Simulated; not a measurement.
# Ca2Cu2Si2, r2SCAN0: a self-consistent calculation at fixed positions

Program: an electronic-structure code (development build), plane waves with its own PAW datasets. The cell is a known structure type with other elements put in, then strained and with its atoms displaced. It was generated, and needn't be a real material.

## Input

Lengths are in Å, energies in eV and positions fractional. Keys for the starting density, mixing and convergence are left out.

```yaml
crystal:
  lattice:
    - [3.995736, 0.064231, -0.026947]
    - [-1.942242, 3.576382, 0.056396]
    - [-0.050067, 0.092086, 7.471322]
  atoms:
    - { symbol: Ca, position: [0.032106, 0.979931, 0.002193] }
    - { symbol: Ca, position: [0.952274, 0.017367, 0.514267] }
    - { symbol: Cu, position: [0.297081, 0.667941, 0.240267] }
    - { symbol: Cu, position: [0.628862, 0.312052, 0.737033] }
    - { symbol: Si, position: [0.317531, 0.635679, 0.767422] }
    - { symbol: Si, position: [0.696916, 0.386404, 0.24672] }
kpoints:
  mp_grid: { grid: [3, 3, 2], shift: [0, 0, 0] }
magnetization:
  spin_polarized: false
scf:
  occupations: { method: fermi_dirac }
hamiltonian:
  pseudopotentials: { kind: paw }
  xc: r2scan0
basis:
  ecutwfc: 500
```

## Result

The hybrid ran on the mesh above. Its free energy and density were then corrected to a 5×5×3 mesh, by adding the change that an r2SCAN run showed between the two meshes.

- Free energy: -18179.8822 eV per cell, -3029.9804 eV per atom (its zero depends on the PAW datasets)
- Valence electrons: 66
- k-points at the start of the run: 10
- Spin: not polarised

Electrons near each atom are the smooth valence density's integral over a sphere (radii in Å: Ca 1.40, Cu 1.40, Si 1.40). The spheres may overlap, only waves up to 11 Å⁻¹ are summed, and the values aren't ionic charges.

| Atom | Electrons |
|---|---|
| Ca 1 | 8.62 |
| Ca 2 | 8.54 |
| Cu 3 | 18.90 |
| Cu 4 | 18.88 |
| Si 5 | 3.49 |
| Si 6 | 3.56 |

Long-wave Fourier components of the smooth valence density, as the integral over the cell of the density times exp(-iG·r), in electrons:

| h k l | d, Å | Re | Im |
|---|---|---|---|
| 0 0 1 | 7.469 | 0.11 | 0.62 |
| 0 0 2 | 3.735 | -22.1 | -5.58 |
| 0 1 0 | 3.606 | -3.33 | -0.57 |
| 1 0 0 | 3.542 | -4.17 | -3.00 |
| 1 -1 0 | 3.448 | -6.47 | -2.47 |
| 0 1 1 | 3.279 | 25.3 | 5.78 |
| 0 1 -1 | 3.217 | -25.3 | 1.12 |
| 1 0 -1 | 3.201 | 23.7 | 0.91 |
| 1 0 1 | 3.200 | -22.3 | -10.5 |
| 1 -1 -1 | 3.159 | -21.9 | -6.88 |
| 1 -1 1 | 3.103 | 21.8 | 2.28 |
| 0 1 2 | 2.627 | 21.7 | 1.30 |
| 1 0 -2 | 2.570 | 22.4 | 2.59 |
| 1 0 2 | 2.570 | 23.2 | 4.58 |

This state isn't known to be the ground state.
